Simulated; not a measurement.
# I2Na4O, PBE: a self-consistent calculation at fixed positions

Program: an electronic-structure code (development build), plane waves with its own PAW datasets. The cell is strained, with displaced atoms. It was generated, and needn't be a real material.

## Input

Lengths are in Å, energies in eV and positions fractional. Keys for the starting density, mixing and convergence are left out.

```yaml
crystal:
  lattice:
    - [0.095225, 4.541945, 0.063749]
    - [4.485469, 0.095225, -0.007267]
    - [2.302792, 2.209406, -7.841926]
  atoms:
    - { symbol: I, position: [0.32775, 0.311919, 0.311356] }
    - { symbol: I, position: [0.65355, 0.733429, 0.708068] }
    - { symbol: Na, position: [0.110706, 0.175584, 0.688853] }
    - { symbol: Na, position: [0.87315, 0.839999, 0.322848] }
    - { symbol: Na, position: [0.501445, 0.031626, 0.996799] }
    - { symbol: Na, position: [0.952186, 0.42082, 0.021448] }
    - { symbol: O, position: [0.037057, 0.057215, 0.980796] }
kpoints:
  mp_grid: { grid: [4, 4, 3], shift: [0.0, 0.5, 0.0] }
magnetization:
  spin_polarized: false
scf:
  occupations: { method: gaussian, width: 0.0868 }
  lower_state_search: "off"
hamiltonian:
  pseudopotentials: { kind: paw }
  xc: pbe
basis:
  ecutwfc: 420
```

## Result

- Free energy: -21543.5918 eV per cell, -3077.6560 eV per atom (its zero depends on the PAW datasets)
- Energy extrapolated to zero smearing: -21543.5918 eV per cell
- Valence electrons: 76
- k-points at the start of the run: 24
- Spin: not polarised

Electrons near each atom are the smooth valence density's integral over a sphere (radii in Å: I 1.40, Na 1.40, O 0.95). The spheres may overlap, only waves up to 11 Å⁻¹ are summed, and the values aren't ionic charges.

| Atom | Electrons |
|---|---|
| I 1 | 15.19 |
| I 2 | 15.19 |
| Na 3 | 8.36 |
| Na 4 | 8.27 |
| Na 5 | 8.47 |
| Na 6 | 9.05 |
| O 7 | 5.64 |

Long-wave Fourier components of the smooth valence density, as the integral over the cell of the density times exp(-iG·r), in electrons:

| h k l | d, Å | Re | Im |
|---|---|---|---|
| 0 0 1 | 7.868 | 5.96 | 0.69 |
| 1 0 0 | 4.393 | 2.62 | 0.76 |
| 1 0 1 | 4.328 | -6.48 | 0.62 |
| 0 1 1 | 4.316 | -6.78 | -1.65 |
| 0 1 0 | 4.306 | 7.20 | -6.46 |
| 0 0 2 | 3.934 | -9.59 | 2.71 |
| 1 0 -1 | 3.480 | 13.5 | 2.92 |
| 0 1 2 | 3.414 | 8.60 | -6.19 |
| 0 1 -1 | 3.401 | 14.1 | -9.63 |
| 1 0 2 | 3.385 | 12.0 | -0.96 |
| 1 1 1 | 3.259 | 25.0 | -8.47 |
| 1 -1 0 | 3.124 | 23.9 | 5.92 |
| 1 1 0 | 3.029 | -24.6 | -4.79 |
| 1 1 2 | 2.992 | -13.1 | -3.81 |

This state isn't known to be the ground state.
